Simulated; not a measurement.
# Pb2V2O6, r2SCAN: a self-consistent calculation at fixed positions

Program: an electronic-structure code (development build), plane waves with its own PAW datasets. The cell is a known structure type with other elements put in, at an estimated volume. It was generated, and needn't be a real material.

## Input

Lengths are in Å, energies in eV and positions fractional. Keys for the starting density, mixing and convergence are left out.

```yaml
crystal:
  lattice:
    - [4.00091656, 0.0, 0.0]
    - [0.0, 4.21196465, 0.0]
    - [0.0, 0.0, 7.75177603]
  atoms:
    - { symbol: Pb, position: [0.0, 0.0, 0.0] }
    - { symbol: Pb, position: [0.0, 0.0, 0.5] }
    - { symbol: V, position: [0.5, 0.5, 0.25] }
    - { symbol: V, position: [0.5, 0.5, 0.75] }
    - { symbol: O, position: [0.5, 0.5, 0.0] }
    - { symbol: O, position: [0.5, 0.5, 0.5] }
    - { symbol: O, position: [0.5, 0.0, 0.25] }
    - { symbol: O, position: [0.5, 0.0, 0.75] }
    - { symbol: O, position: [0.0, 0.5, 0.25] }
    - { symbol: O, position: [0.0, 0.5, 0.75] }
kpoints:
  mp_grid: { grid: [5, 4, 3], shift: [0.5, 0.5, 0.0] }
magnetization:
  spin_polarized: true
scf:
  occupations: { method: fermi_dirac }
hamiltonian:
  pseudopotentials: { kind: paw }
  xc: r2scan
basis:
  ecutwfc: 500
```

## Result

- Free energy: -33091.7139 eV per cell, -3309.1714 eV per atom (its zero depends on the PAW datasets)
- Energy extrapolated to zero smearing: -33091.6518 eV per cell
- Valence electrons: 90
- k-points at the start of the run: 12
- Spin: collinear
- Total spin moment of the cell: about 2.0 μB

Electrons near each atom are the smooth valence density's integral over a sphere (radii in Å: Pb 1.40, V 1.40, O 0.95). The spheres may overlap, only waves up to 11 Å⁻¹ are summed, and the values aren't ionic charges. The spin moments are the program's own, from other spheres that don't overlap.

| Atom | Electrons | Spin moment, μB |
|---|---|---|
| Pb 1 | 11.71 | -0.01 |
| Pb 2 | 11.71 | -0.01 |
| V 3 | 12.68 | 0.92 |
| V 4 | 12.68 | 0.92 |
| O 5 | 5.69 | -0.08 |
| O 6 | 5.69 | -0.08 |
| O 7 | 5.62 | -0.02 |
| O 8 | 5.62 | -0.02 |
| O 9 | 5.65 | -0.07 |
| O 10 | 5.65 | -0.07 |

Long-wave Fourier components of the smooth valence density, as the integral over the cell of the density times exp(-iG·r), in electrons:

| h k l | d, Å | Re | Im |
|---|---|---|---|
| 0 1 0 | 4.212 | -10.8 | 0.00 |
| 1 0 0 | 4.001 | -10.8 | 0.00 |
| 0 0 2 | 3.876 | -10.8 | 0.00 |
| 1 1 0 | 2.901 | 21.4 | 0.00 |
| 1 -1 0 | 2.901 | 21.4 | 0.00 |
| 0 1 2 | 2.852 | 21.1 | 0.00 |
| 0 1 -2 | 2.852 | 21.1 | 0.00 |
| 1 0 2 | 2.784 | 20.6 | 0.00 |
| 1 0 -2 | 2.784 | 20.6 | 0.00 |
| 1 1 2 | 2.322 | 19.5 | 0.00 |
| 1 1 -2 | 2.322 | 19.5 | 0.00 |
| 1 -1 2 | 2.322 | 19.5 | 0.00 |
| 1 -1 -2 | 2.322 | 19.5 | 0.00 |
| 0 2 0 | 2.106 | 40.9 | 0.00 |

This state isn't known to be the ground state.
